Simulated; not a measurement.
# Eu2C2O6, r2SCAN: a self-consistent calculation at fixed positions

Program: an electronic-structure code (development build), plane waves with its own PAW datasets. The cell is a known structure type with other elements put in, at an estimated volume. It was generated, and needn't be a real material.

## Input

Lengths are in Å, energies in eV and positions fractional. Keys for the starting density, mixing and convergence are left out.

```yaml
crystal:
  lattice:
    - [2.61655959, 4.53201175, 0.0]
    - [-2.61655959, 4.53201175, 0.0]
    - [-2.61655959, 1.51066654, 6.06896836]
  atoms:
    - { symbol: Eu, position: [0.0, 0.0, 0.0] }
    - { symbol: Eu, position: [0.5, 0.0, 0.5] }
    - { symbol: C, position: [0.25, 0.5, 0.75] }
    - { symbol: C, position: [0.75, 0.5, 0.25] }
    - { symbol: O, position: [0.5011, 0.2489, 0.75] }
    - { symbol: O, position: [0.25, 0.7511, 0.75] }
    - { symbol: O, position: [0.9989, 0.5, 0.75] }
    - { symbol: O, position: [0.4989, 0.7511, 0.25] }
    - { symbol: O, position: [0.75, 0.2489, 0.25] }
    - { symbol: O, position: [0.0011, 0.5, 0.25] }
kpoints:
  mp_grid: { grid: [4, 5, 3], shift: [0.0, 0.0, 0.5] }
magnetization:
  spin_polarized: false
scf:
  occupations: { method: fermi_dirac }
  lower_state_search: standard
hamiltonian:
  pseudopotentials: { kind: paw }
  xc: r2scan
basis:
  ecutwfc: 500
```

## Result

- Free energy: -21467.5019 eV per cell, -2146.7502 eV per atom (its zero depends on the PAW datasets)
- Energy extrapolated to zero smearing: -21467.3717 eV per cell
- Valence electrons: 78
- k-points at the start of the run: 31
- Spin: not polarised

Electrons near each atom are the smooth valence density's integral over a sphere (radii in Å: Eu 1.40, C 1.06, O 0.95). The spheres may overlap, only waves up to 11 Å⁻¹ are summed, and the values aren't ionic charges.

| Atom | Electrons |
|---|---|
| Eu 1 | 14.76 |
| Eu 2 | 14.76 |
| C 3 | 5.65 |
| C 4 | 5.65 |
| O 5 | 5.95 |
| O 6 | 5.95 |
| O 7 | 5.95 |
| O 8 | 5.95 |
| O 9 | 5.95 |
| O 10 | 5.95 |

Long-wave Fourier components of the smooth valence density, as the integral over the cell of the density times exp(-iG·r), in electrons:

| h k l | d, Å | Re | Im |
|---|---|---|---|
| 0 1 0 | 4.057 | 8.66 | 0.00 |
| 1 1 1 | 4.057 | 8.66 | 0.00 |
| 1 0 -1 | 4.057 | 8.66 | 0.00 |
| 0 1 2 | 3.212 | 34.1 | 0.00 |
| 1 0 1 | 3.212 | 34.1 | 0.00 |
| 1 1 -1 | 3.212 | 34.1 | 0.00 |
| 0 0 2 | 3.034 | -11.6 | 0.00 |
| 1 2 1 | 2.617 | 12.2 | 0.00 |
| 1 -1 -1 | 2.617 | 12.2 | 0.00 |
| 2 1 0 | 2.617 | 12.2 | 0.00 |
| 1 2 0 | 2.403 | 15.3 | 0.00 |
| 1 2 2 | 2.403 | -15.3 | 0.00 |
| 1 -1 0 | 2.403 | -15.3 | 0.00 |
| 1 -1 -2 | 2.403 | 15.3 | 0.00 |

This state isn't known to be the ground state. Spin polarisation was switched off, and a magnetic state may lie much lower.
